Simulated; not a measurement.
# Pt4As8, PBE: a self-consistent calculation at fixed positions

Program: an electronic-structure code (development build), plane waves with its own PAW datasets. The cell is strained, with displaced atoms. It was generated, and needn't be a real material.

## Input

Lengths are in Å, energies in eV and positions fractional. Keys for the starting density, mixing and convergence are left out.

```yaml
crystal:
  lattice:
    - [6.116041, 0.181013, 0.185807]
    - [0.181013, 6.042307, -0.003104]
    - [0.185807, -0.003104, 5.945501]
  atoms:
    - { symbol: Pt, position: [0.021391, 0.013228, 0.97931] }
    - { symbol: Pt, position: [0.487497, 0.974239, 0.489774] }
    - { symbol: Pt, position: [0.501411, 0.528282, 0.982084] }
    - { symbol: Pt, position: [0.967798, 0.538743, 0.465128] }
    - { symbol: As, position: [0.379819, 0.38777, 0.408507] }
    - { symbol: As, position: [0.129386, 0.600423, 0.849437] }
    - { symbol: As, position: [0.892709, 0.09424, 0.620885] }
    - { symbol: As, position: [0.605035, 0.878634, 0.125432] }
    - { symbol: As, position: [0.619955, 0.616618, 0.601243] }
    - { symbol: As, position: [0.923627, 0.387639, 0.146111] }
    - { symbol: As, position: [0.122755, 0.877805, 0.38526] }
    - { symbol: As, position: [0.343823, 0.092431, 0.872635] }
kpoints:
  mp_grid: { grid: [3, 3, 3], shift: [0.5, 0.5, 0.0] }
magnetization:
  spin_polarized: false
scf:
  occupations: { method: fermi_dirac }
  lower_state_search: "off"
hamiltonian:
  pseudopotentials: { kind: paw }
  xc: pbe
basis:
  ecutwfc: 420
```

## Result

- Free energy: -88942.0539 eV per cell, -7411.8378 eV per atom (its zero depends on the PAW datasets)
- Energy extrapolated to zero smearing: -88942.0092 eV per cell
- Valence electrons: 192
- k-points at the start of the run: 14
- Spin: not polarised

Electrons near each atom are the smooth valence density's integral over a sphere (radii in Å: Pt 1.40, As 1.40). The spheres may overlap, only waves up to 11 Å⁻¹ are summed, and the values aren't ionic charges.

| Atom | Electrons |
|---|---|
| Pt 1 | 17.44 |
| Pt 2 | 17.34 |
| Pt 3 | 17.08 |
| Pt 4 | 17.60 |
| As 5 | 14.09 |
| As 6 | 14.15 |
| As 7 | 14.24 |
| As 8 | 14.33 |
| As 9 | 14.66 |
| As 10 | 14.50 |
| As 11 | 14.46 |
| As 12 | 14.59 |

Long-wave Fourier components of the smooth valence density, as its integral over the cell times exp(-iG·r), in electrons:

| h k l | d, Å | Re | Im |
|---|---|---|---|
| 1 0 0 | 6.099 | 3.08 | -7.44 |
| 0 1 0 | 6.034 | 0.90 | 11.0 |
| 0 0 1 | 5.937 | -6.70 | 0.75 |
| 1 1 0 | 4.423 | -2.89 | -12.7 |
| 1 0 1 | 4.392 | 6.07 | -7.13 |
| 0 1 -1 | 4.240 | 2.06 | -8.39 |
| 0 1 1 | 4.224 | 3.17 | -1.24 |
| 1 -1 0 | 4.167 | 3.74 | 1.29 |
| 1 0 -1 | 4.129 | -3.11 | -4.29 |
| 1 1 1 | 3.621 | 9.96 | 2.20 |
| 1 -1 1 | 3.485 | 13.1 | 18.1 |
| 1 1 -1 | 3.478 | 13.9 | -16.1 |
| 1 -1 -1 | 3.341 | 11.1 | -0.94 |
| 2 0 0 | 3.050 | 50.3 | 0.46 |

This state isn't known to be the ground state.
